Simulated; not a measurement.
# In4Sr2As4, r2SCAN: a self-consistent calculation at fixed positions

Program: an electronic-structure code (development build), plane waves with its own PAW datasets. The cell is a slab in vacuum. It was generated, and needn't be a real material.

## Input

Lengths are in Å, energies in eV and positions fractional. Keys for the starting density, mixing and convergence are left out.

```yaml
crystal:
  lattice:
    - [4.183925, 0.0, 0.0]
    - [-0.774015, -18.345835, 0.0]
    - [0.0, 0.0, 19.82318092]
  atoms:
    - { symbol: In, position: [0.782586, 0.174292, 0.56701915] }
    - { symbol: In, position: [0.742335, 0.666463, 0.44658827] }
    - { symbol: In, position: [0.799616, 0.32495, 0.55733221] }
    - { symbol: In, position: [0.739926, 0.815515, 0.42879092] }
    - { symbol: Sr, position: [0.28939, 0.009439, 0.50477553] }
    - { symbol: Sr, position: [0.247363, 0.511394, 0.5114283] }
    - { symbol: As, position: [0.768376, 0.61728, 0.57120908] }
    - { symbol: As, position: [0.755484, 0.117801, 0.44067589] }
    - { symbol: As, position: [0.749653, 0.888991, 0.56206181] }
    - { symbol: As, position: [0.73166, 0.391615, 0.44244775] }
kpoints:
  mp_grid: { grid: [4, 1, 1], shift: [0.0, 0.0, 0.0] }
magnetization:
  spin_polarized: false
scf:
  occupations: { method: fermi_dirac }
  lower_state_search: "off"
hamiltonian:
  pseudopotentials: { kind: paw }
  xc: r2scan
efield:
  axis: 3
  dipole_correction: true
  amplitude: -0.163
basis:
  ecutwfc: 500
```

## Result

- Free energy: -49011.7476 eV per cell, -4901.1748 eV per atom (its zero depends on the PAW datasets)
- Energy extrapolated to zero smearing: -49011.5779 eV per cell
- Valence electrons: 132
- k-points at the start of the run: 3
- Spin: not polarised

Electrons near each atom are the smooth valence density's integral over a sphere (radii in Å: In 1.40, Sr 1.40, As 1.40). The spheres may overlap, only waves up to 11 Å⁻¹ are summed, and the values aren't ionic charges.

| Atom | Electrons |
|---|---|
| In 1 | 11.35 |
| In 2 | 11.38 |
| In 3 | 11.37 |
| In 4 | 11.28 |
| Sr 5 | 7.98 |
| Sr 6 | 7.99 |
| As 7 | 13.85 |
| As 8 | 13.79 |
| As 9 | 13.70 |
| As 10 | 13.78 |

Long-wave Fourier components of the smooth valence density, as the integral over the cell of the density times exp(-iG·r), in electrons:

| h k l | d, Å | Re | Im |
|---|---|---|---|
| 0 0 1 | 19.823 | -121 | 2.49 |
| 0 1 0 | 18.346 | -1.40 | 0.30 |
| 0 1 1 | 13.464 | 3.50 | -0.30 |
| 0 1 -1 | 13.464 | -0.65 | 0.61 |
| 0 0 2 | 9.912 | 93.1 | -4.07 |
| 0 2 0 | 9.173 | -2.80 | -4.45 |
| 0 1 2 | 8.720 | -4.76 | -0.75 |
| 0 1 -2 | 8.720 | 1.85 | -1.86 |
| 0 2 1 | 8.325 | 2.87 | 5.02 |
| 0 2 -1 | 8.325 | -0.39 | 2.95 |
| 0 2 2 | 6.732 | 0.70 | -4.59 |
| 0 2 -2 | 6.732 | 5.13 | -0.94 |
| 0 0 3 | 6.608 | -54.3 | 4.26 |
| 0 1 3 | 6.217 | 4.75 | 2.54 |

This state isn't known to be the ground state.
